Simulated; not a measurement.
# Dy2Nb4, PBE0: a self-consistent calculation at fixed positions

Program: an electronic-structure code (development build), plane waves with its own PAW datasets. The cell is a known structure type with other elements put in, at an estimated volume. It was generated, and needn't be a real material.

## Input

Lengths are in Å, energies in eV and positions fractional. Keys for the starting density, mixing and convergence are left out.

```yaml
crystal:
  lattice:
    - [0.0, 3.968426, 3.968426]
    - [3.968426, 0.0, 3.968426]
    - [3.968426, 3.968426, 0.0]
  atoms:
    - { symbol: Dy, position: [0.0, 0.0, 0.0] }
    - { symbol: Dy, position: [0.25, 0.25, 0.25] }
    - { symbol: Nb, position: [0.625, 0.625, 0.625] }
    - { symbol: Nb, position: [0.125, 0.625, 0.625] }
    - { symbol: Nb, position: [0.625, 0.625, 0.125] }
    - { symbol: Nb, position: [0.625, 0.125, 0.625] }
kpoints:
  mp_grid: { grid: [2, 2, 2], shift: [0, 0, 0] }
magnetization:
  spin_polarized: false
scf:
  occupations: { method: fermi_dirac, width: 0.0505 }
hamiltonian:
  pseudopotentials: { kind: paw }
  xc: pbe0
basis:
  ecutwfc: 420
```

## Result

The hybrid ran on the mesh above. Its free energy and density were then corrected to a 4×4×4 mesh, by adding the change that a PBE run showed between the two meshes.

- Free energy: -39408.4185 eV per cell, -6568.0697 eV per atom (its zero depends on the PAW datasets)
- Valence electrons: 92
- Spin: not polarised

Electrons near each atom are the smooth valence density's integral over a sphere (radii in Å: Dy 1.40, Nb 1.40). The spheres may overlap, only waves up to 11 Å⁻¹ are summed, and the values aren't ionic charges.

| Atom | Electrons |
|---|---|
| Dy 1 | 17.97 |
| Dy 2 | 17.97 |
| Nb 3 | 11.55 |
| Nb 4 | 11.55 |
| Nb 5 | 11.55 |
| Nb 6 | 11.55 |

Long-wave Fourier components of the smooth valence density, as its integral over the cell times exp(-iG·r), in electrons:

| h k l | d, Å | Re | Im |
|---|---|---|---|
| 0 0 1 | 4.582 | 2.25 | -2.25 |
| 0 1 0 | 4.582 | 2.26 | -2.26 |
| 1 0 0 | 4.582 | 2.25 | -2.25 |
| 1 1 1 | 4.582 | 2.26 | 2.26 |
| 1 0 1 | 3.968 | 0.00 | 0.03 |
| 0 1 -1 | 2.806 | 24.2 | 0.00 |
| 1 0 -1 | 2.806 | 24.2 | 0.00 |
| 1 1 2 | 2.806 | 24.2 | 0.00 |
| 1 2 1 | 2.806 | 24.3 | 0.00 |
| 1 -1 0 | 2.806 | 24.2 | 0.00 |
| 2 1 1 | 2.806 | 24.2 | 0.00 |
| 1 1 -1 | 2.393 | 17.5 | -17.5 |
| 1 2 0 | 2.393 | 17.5 | 17.5 |
| 2 1 0 | 2.393 | 17.5 | 17.5 |

This state isn't known to be the ground state.
